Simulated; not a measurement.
# Ag2Cd4Ga2S8, PBE: a self-consistent calculation at fixed positions

Program: an electronic-structure code (development build), plane waves with its own PAW datasets. The cell is a slab in vacuum. It was generated, and needn't be a real material.

## Input

Lengths are in Å, energies in eV and positions fractional. Keys for the starting density, mixing and convergence are left out.

```yaml
crystal:
  lattice:
    - [8.280666, 0.0, 0.0]
    - [-0.140739, -9.766365, 0.0]
    - [0.0, 0.0, 19.76228528]
  atoms:
    - { symbol: Ag, position: [0.009723, 0.959066, 0.56665068] }
    - { symbol: Ag, position: [0.506817, 0.377961, 0.52273986] }
    - { symbol: Cd, position: [0.253191, 0.70395, 0.43932492] }
    - { symbol: Cd, position: [0.249461, 0.127166, 0.4077169] }
    - { symbol: Cd, position: [0.743965, 0.697315, 0.44278497] }
    - { symbol: Cd, position: [0.753331, 0.116184, 0.40194037] }
    - { symbol: Ga, position: [0.515978, 0.967369, 0.56089205] }
    - { symbol: Ga, position: [0.003853, 0.384264, 0.52123612] }
    - { symbol: S, position: [0.273438, 0.831997, 0.55249971] }
    - { symbol: S, position: [0.238956, 0.407601, 0.5969218] }
    - { symbol: S, position: [0.744875, 0.817143, 0.55459063] }
    - { symbol: S, position: [0.771651, 0.405397, 0.59805963] }
    - { symbol: S, position: [0.992015, 0.54606, 0.43779898] }
    - { symbol: S, position: [0.514752, 0.137038, 0.47982295] }
    - { symbol: S, position: [0.493534, 0.553103, 0.42666911] }
    - { symbol: S, position: [0.010171, 0.160394, 0.47253838] }
kpoints:
  mp_grid: { grid: [2, 2, 1], shift: [0.0, 0.5, 0.0] }
magnetization:
  spin_polarized: false
scf:
  occupations: { method: fermi_dirac }
hamiltonian:
  pseudopotentials: { kind: paw }
  xc: pbe
basis:
  ecutwfc: 420
```

## Result

- Free energy: -62980.8628 eV per cell, -3936.3039 eV per atom (its zero depends on the PAW datasets)
- Energy extrapolated to zero smearing: -62980.6545 eV per cell
- Valence electrons: 192
- k-points at the start of the run: 2
- Spin: not polarised

Electrons near each atom are the smooth valence density's integral over a sphere (radii in Å: Ag 1.40, Cd 1.40, Ga 1.40, S 1.32). The spheres may overlap, only waves up to 11 Å⁻¹ are summed, and the values aren't ionic charges.

| Atom | Electrons |
|---|---|
| Ag 1 | 17.91 |
| Ag 2 | 17.94 |
| Cd 3 | 18.63 |
| Cd 4 | 18.64 |
| Cd 5 | 18.68 |
| Cd 6 | 18.61 |
| Ga 7 | 11.88 |
| Ga 8 | 12.01 |
| S 9 | 5.21 |
| S 10 | 5.03 |
| S 11 | 5.21 |
| S 12 | 5.04 |
| S 13 | 5.29 |
| S 14 | 5.33 |
| S 15 | 5.24 |
| S 16 | 5.33 |

Long-wave Fourier components of the smooth valence density, as the integral over the cell of the density times exp(-iG·r), in electrons:

| h k l | d, Å | Re | Im |
|---|---|---|---|
| 0 0 1 | 19.762 | -173 | -15.4 |
| 0 0 2 | 9.881 | 123 | 24.7 |
| 0 1 0 | 9.766 | 14.4 | -5.46 |
| 0 1 1 | 8.755 | -11.9 | 0.36 |
| 0 1 -1 | 8.755 | -9.40 | 6.26 |
| 1 0 0 | 8.280 | -0.45 | 0.82 |
| 1 0 1 | 7.637 | 1.11 | 1.92 |
| 1 0 -1 | 7.637 | 1.01 | -2.98 |
| 0 1 2 | 6.946 | 0.60 | 3.32 |
| 0 1 -2 | 6.946 | 0.72 | -0.47 |
| 0 0 3 | 6.587 | -59.6 | -24.4 |
| 1 -1 0 | 6.361 | 7.99 | -2.98 |
| 1 0 2 | 6.346 | -2.35 | -3.84 |
| 1 0 -2 | 6.346 | -3.00 | 3.73 |

This state isn't known to be the ground state.
